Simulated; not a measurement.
# Pb2Cd6, PBE: a self-consistent calculation at fixed positions

Program: an electronic-structure code (development build), plane waves with its own PAW datasets. The cell is a known structure type with other elements put in, then strained and with its atoms displaced. It was generated, and needn't be a real material.

## Input

Lengths are in Å, energies in eV and positions fractional. Keys for the starting density, mixing and convergence are left out.

```yaml
crystal:
  lattice:
    - [3.736679, 0.003056, -0.037899]
    - [1.863415, -5.829065, 0.029496]
    - [0.09518, 0.075511, -9.331687]
  atoms:
    - { symbol: Pb, position: [0.738757, 0.507868, 0.745018] }
    - { symbol: Pb, position: [0.264697, 0.490026, 0.241955] }
    - { symbol: Cd, position: [0.414917, 0.132886, 0.745459] }
    - { symbol: Cd, position: [0.578614, 0.845415, 0.246249] }
    - { symbol: Cd, position: [0.126008, 0.733952, 0.947228] }
    - { symbol: Cd, position: [0.83986, 0.261561, 0.440696] }
    - { symbol: Cd, position: [0.860711, 0.257455, 0.061085] }
    - { symbol: Cd, position: [0.147386, 0.723945, 0.551735] }
kpoints:
  mp_grid: { grid: [5, 3, 2], shift: [0.0, 0.5, 0.5] }
magnetization:
  spin_polarized: false
scf:
  occupations: { method: methfessel_paxton, width: 0.0831 }
  lower_state_search: "off"
hamiltonian:
  pseudopotentials: { kind: paw }
  xc: pbe
basis:
  ecutwfc: 420
```

## Result

- Free energy: -73337.3485 eV per cell, -9167.1686 eV per atom (its zero depends on the PAW datasets)
- Energy extrapolated to zero smearing: -73337.3483 eV per cell
- Valence electrons: 148
- k-points at the start of the run: 15
- Spin: not polarised

Electrons near each atom are the smooth valence density's integral over a sphere (radii in Å: Pb 1.40, Cd 1.40). The spheres may overlap, only waves up to 11 Å⁻¹ are summed, and the values aren't ionic charges.

| Atom | Electrons |
|---|---|
| Pb 1 | 12.17 |
| Pb 2 | 12.22 |
| Cd 3 | 18.68 |
| Cd 4 | 18.73 |
| Cd 5 | 18.68 |
| Cd 6 | 18.67 |
| Cd 7 | 18.71 |
| Cd 8 | 18.69 |

Long-wave Fourier components of the smooth valence density, as its integral over the cell times exp(-iG·r), in electrons:

| h k l | d, Å | Re | Im |
|---|---|---|---|
| 0 0 1 | 9.329 | 0.04 | -1.77 |
| 0 1 0 | 5.830 | -7.96 | 1.08 |
| 0 1 -1 | 4.981 | -0.92 | -0.32 |
| 0 1 1 | 4.908 | 3.11 | 1.88 |
| 0 0 2 | 4.665 | -3.57 | -3.55 |
| 0 1 -2 | 3.672 | -4.63 | -0.17 |
| 0 1 2 | 3.614 | -5.79 | 1.40 |
| 1 0 0 | 3.559 | 9.56 | 0.99 |
| 1 1 0 | 3.557 | 15.7 | 0.88 |
| 1 0 1 | 3.353 | 16.0 | 0.10 |
| 1 1 1 | 3.339 | -9.58 | -3.07 |
| 1 1 -1 | 3.307 | 6.41 | 3.01 |
| 1 0 -1 | 3.299 | -10.4 | -0.43 |
| 0 0 3 | 3.110 | -0.88 | -2.05 |

This state isn't known to be the ground state.
